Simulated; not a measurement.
# B3N6LiSr4, PBE: a self-consistent calculation at fixed positions

Program: an electronic-structure code (development build), plane waves with its own PAW datasets. The cell matches entry 8103449 of the Crystallography Open Database, at 0.989 times its volume per atom.

## Input

Lengths are in Å, energies in eV and positions fractional. Keys for the starting density, mixing and convergence are left out.

```yaml
crystal:
  lattice:
    - [-3.714026, 3.714026, 3.714026]
    - [3.714026, -3.714026, 3.714026]
    - [3.714026, 3.714026, -3.714026]
  atoms:
    - { symbol: B, position: [0.0, 0.5, 0.5] }
    - { symbol: B, position: [0.5, 0.0, 0.5] }
    - { symbol: B, position: [0.5, 0.5, 0.0] }
    - { symbol: "N", position: [0.0, 0.3179, 0.3179] }
    - { symbol: "N", position: [0.3179, 0.0, 0.3179] }
    - { symbol: "N", position: [0.0, 0.6821, 0.6821] }
    - { symbol: "N", position: [0.6821, 0.0, 0.6821] }
    - { symbol: "N", position: [0.3179, 0.3179, 0.0] }
    - { symbol: "N", position: [0.6821, 0.6821, 0.0] }
    - { symbol: Li, position: [0.0, 0.0, 0.0] }
    - { symbol: Sr, position: [0.5, 0.5, 0.5] }
    - { symbol: Sr, position: [0.5, 0.0, 0.0] }
    - { symbol: Sr, position: [0.0, 0.0, 0.5] }
    - { symbol: Sr, position: [0.0, 0.5, 0.0] }
kpoints:
  mp_grid: { grid: [4, 4, 4], shift: [0.5, 0.5, 0.5] }
magnetization:
  spin_polarized: false
scf:
  occupations: { method: fermi_dirac }
  lower_state_search: "off"
hamiltonian:
  pseudopotentials: { kind: paw }
  xc: pbe
basis:
  ecutwfc: 420
```

## Result

- Free energy: -17168.5205 eV per cell, -1226.3229 eV per atom (its zero depends on the PAW datasets)
- Energy extrapolated to zero smearing: -17168.5205 eV per cell
- Valence electrons: 82
- k-points at the start of the run: 6
- Spin: not polarised

Electrons near each atom are the smooth valence density's integral over a sphere (radii in Å: B 1.15, N 1.02, Li 1.40, Sr 1.40). The spheres may overlap, only waves up to 11 Å⁻¹ are summed, and the values aren't ionic charges.

| Atom | Electrons |
|---|---|
| B 1 | 4.36 |
| B 2 | 4.36 |
| B 3 | 4.36 |
| N 4 | 5.08 |
| N 5 | 5.08 |
| N 6 | 5.08 |
| N 7 | 5.08 |
| N 8 | 5.08 |
| N 9 | 5.08 |
| Li 10 | 2.77 |
| Sr 11 | 8.10 |
| Sr 12 | 8.10 |
| Sr 13 | 8.10 |
| Sr 14 | 8.10 |

Long-wave Fourier components of the smooth valence density, as its integral over the cell times exp(-iG·r), in electrons:

| h k l | d, Å | Re | Im |
|---|---|---|---|
| 1 0 0 | 5.252 | 1.86 | 0.00 |
| 0 0 1 | 5.252 | 1.86 | 0.00 |
| 0 1 0 | 5.252 | 1.86 | 0.00 |
| 0 1 -1 | 5.252 | 1.86 | 0.00 |
| 1 0 -1 | 5.252 | 1.86 | 0.00 |
| 1 -1 0 | 5.252 | 1.86 | 0.00 |
| 1 1 -1 | 3.714 | -5.16 | 0.00 |
| 1 -1 1 | 3.714 | -5.16 | 0.00 |
| 1 -1 -1 | 3.714 | -5.16 | 0.00 |
| 1 1 0 | 3.033 | -10.2 | 0.00 |
| 0 1 1 | 3.033 | -10.2 | 0.00 |
| 0 1 -2 | 3.033 | -10.2 | 0.00 |
| 0 2 -1 | 3.033 | -10.2 | 0.00 |
| 1 0 1 | 3.033 | -10.2 | 0.00 |

This state isn't known to be the ground state.
